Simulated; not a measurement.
# SnHgK2Se4, PBEsol: a self-consistent calculation at fixed positions

Program: an electronic-structure code (development build), plane waves with its own PAW datasets. The cell is strained, with displaced atoms. It was generated, and needn't be a real material.

## Input

Lengths are in Å, energies in eV and positions fractional. Keys for the starting density, mixing and convergence are left out.

```yaml
crystal:
  lattice:
    - [-4.085696, 4.034562, 3.45845]
    - [4.084618, -4.010095, 3.428795]
    - [4.085702, 4.010101, -3.430046]
  atoms:
    - { symbol: Sn, position: [0.511094, 0.500556, 0.017189] }
    - { symbol: Hg, position: [0.995715, 0.012368, 0.008484] }
    - { symbol: K, position: [0.488713, 0.980239, 0.487954] }
    - { symbol: K, position: [0.999006, 0.49625, 0.502567] }
    - { symbol: Se, position: [0.550787, 0.552863, 0.651739] }
    - { symbol: Se, position: [0.405212, 0.083128, 0.985144] }
    - { symbol: Se, position: [0.88671, 0.890735, 0.343801] }
    - { symbol: Se, position: [0.069561, 0.424499, 0.009373] }
kpoints:
  mp_grid: { grid: [4, 4, 3], shift: [0.0, 0.0, 0.5] }
magnetization:
  spin_polarized: false
scf:
  occupations: { method: fermi_dirac }
  lower_state_search: "off"
hamiltonian:
  pseudopotentials: { kind: paw }
  xc: pbesol
basis:
  ecutwfc: 420
```

## Result

- Free energy: -44352.0721 eV per cell, -5544.0090 eV per atom (its zero depends on the PAW datasets)
- Energy extrapolated to zero smearing: -44352.0720 eV per cell
- Valence electrons: 116
- k-points at the start of the run: 26
- Spin: not polarised

Electrons near each atom are the smooth valence density's integral over a sphere (radii in Å: Sn 1.40, Hg 1.40, K 1.40, Se 1.40). The spheres may overlap, only waves up to 11 Å⁻¹ are summed, and the values aren't ionic charges.

| Atom | Electrons |
|---|---|
| Sn 1 | 12.34 |
| Hg 2 | 18.62 |
| K 3 | 7.83 |
| K 4 | 7.83 |
| Se 5 | 14.95 |
| Se 6 | 15.06 |
| Se 7 | 15.06 |
| Se 8 | 14.98 |

Long-wave Fourier components of the smooth valence density, as its integral over the cell times exp(-iG·r), in electrons:

| h k l | d, Å | Re | Im |
|---|---|---|---|
| 0 0 1 | 5.732 | 26.4 | -2.32 |
| 1 -1 0 | 5.732 | 27.7 | 0.58 |
| 1 0 -1 | 5.267 | 4.16 | 0.87 |
| 0 1 0 | 5.265 | 2.77 | -0.49 |
| 1 0 0 | 5.250 | 4.06 | 0.54 |
| 0 1 -1 | 5.213 | 3.06 | -4.61 |
| 1 -1 -1 | 4.085 | 7.78 | 0.60 |
| 1 -1 1 | 4.022 | 11.3 | -2.85 |
| 1 1 -1 | 3.444 | -11.9 | -7.98 |
| 2 -1 -1 | 3.224 | -1.30 | 35.0 |
| 0 1 1 | 3.224 | 8.99 | -33.5 |
| 1 0 -2 | 3.216 | 8.73 | -29.2 |
| 1 -2 0 | 3.215 | 5.70 | -29.8 |
| 2 -1 0 | 3.205 | -1.95 | 36.4 |

This state isn't known to be the ground state.
